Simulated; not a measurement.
# Mg12Ce4, PBE: a self-consistent calculation at fixed positions

Program: an electronic-structure code (development build), plane waves with its own PAW datasets. The cell is strained, with displaced atoms. It was generated, and needn't be a real material.

## Input

Lengths are in Å, energies in eV and positions fractional. Keys for the starting density, mixing and convergence are left out.

```yaml
crystal:
  lattice:
    - [-3.611298, 7.278548, 3.505927]
    - [3.680532, -3.778623, 7.359787]
    - [3.567496, 3.627016, -0.019286]
  atoms:
    - { symbol: Mg, position: [0.114969, 0.180989, 0.443277] }
    - { symbol: Mg, position: [0.132208, 0.680635, 0.93334] }
    - { symbol: Mg, position: [0.622743, 0.935687, 0.162888] }
    - { symbol: Mg, position: [0.622465, 0.440402, 0.696678] }
    - { symbol: Mg, position: [0.381439, 0.560227, 0.31087] }
    - { symbol: Mg, position: [0.367233, 0.065074, 0.811403] }
    - { symbol: Mg, position: [0.865451, 0.305289, 0.060442] }
    - { symbol: Mg, position: [0.874467, 0.821144, 0.550516] }
    - { symbol: Mg, position: [0.254879, 0.372911, 0.865776] }
    - { symbol: Mg, position: [0.248862, 0.873746, 0.37926] }
    - { symbol: Mg, position: [0.750971, 0.121975, 0.626473] }
    - { symbol: Mg, position: [0.745006, 0.62302, 0.123104] }
    - { symbol: Ce, position: [0.995082, 0.009216, 0.009536] }
    - { symbol: Ce, position: [0.006723, 0.501087, 0.495762] }
    - { symbol: Ce, position: [0.500557, 0.755905, 0.746395] }
    - { symbol: Ce, position: [0.491549, 0.25124, 0.260492] }
kpoints:
  mp_grid: { grid: [2, 2, 4], shift: [0.5, 0.0, 0.5] }
magnetization:
  spin_polarized: false
scf:
  occupations: { method: fermi_dirac }
  lower_state_search: "off"
hamiltonian:
  pseudopotentials: { kind: paw }
  xc: pbe
basis:
  ecutwfc: 420
```

## Result

- Free energy: -49388.3472 eV per cell, -3086.7717 eV per atom (its zero depends on the PAW datasets)
- Energy extrapolated to zero smearing: -49387.8204 eV per cell
- Valence electrons: 168
- k-points at the start of the run: 8
- Spin: not polarised

Electrons near each atom are the smooth valence density's integral over a sphere (radii in Å: Mg 1.40, Ce 1.40). The spheres may overlap, only waves up to 11 Å⁻¹ are summed, and the values aren't ionic charges.

| Atom | Electrons |
|---|---|
| Mg 1 | 9.03 |
| Mg 2 | 9.00 |
| Mg 3 | 9.02 |
| Mg 4 | 9.00 |
| Mg 5 | 9.02 |
| Mg 6 | 9.01 |
| Mg 7 | 9.00 |
| Mg 8 | 9.00 |
| Mg 9 | 8.93 |
| Mg 10 | 8.92 |
| Mg 11 | 8.94 |
| Mg 12 | 8.91 |
| Ce 13 | 9.43 |
| Ce 14 | 9.40 |
| Ce 15 | 9.43 |
| Ce 16 | 9.43 |

Long-wave Fourier components of the smooth valence density, as its integral over the cell times exp(-iG·r), in electrons:

| h k l | d, Å | Re | Im |
|---|---|---|---|
| 0 1 0 | 8.887 | 1.01 | -0.93 |
| 1 0 0 | 8.290 | -0.93 | -0.34 |
| 1 -1 0 | 6.738 | 1.86 | 2.26 |
| 1 1 0 | 5.555 | 1.89 | -0.25 |
| 1 0 1 | 4.875 | -0.96 | 0.99 |
| 0 0 1 | 4.851 | 0.16 | 0.69 |
| 0 2 0 | 4.443 | 1.38 | -1.30 |
| 1 -1 1 | 4.405 | -1.95 | 0.12 |
| 0 1 1 | 4.337 | 0.50 | -0.24 |
| 1 -2 0 | 4.271 | -2.42 | 2.74 |
| 0 1 -1 | 4.183 | -5.27 | -0.42 |
| 1 1 1 | 4.155 | -4.89 | -1.88 |
| 2 0 0 | 4.145 | -4.97 | 0.49 |
| 2 -1 0 | 4.066 | -2.58 | 2.29 |

This state isn't known to be the ground state.
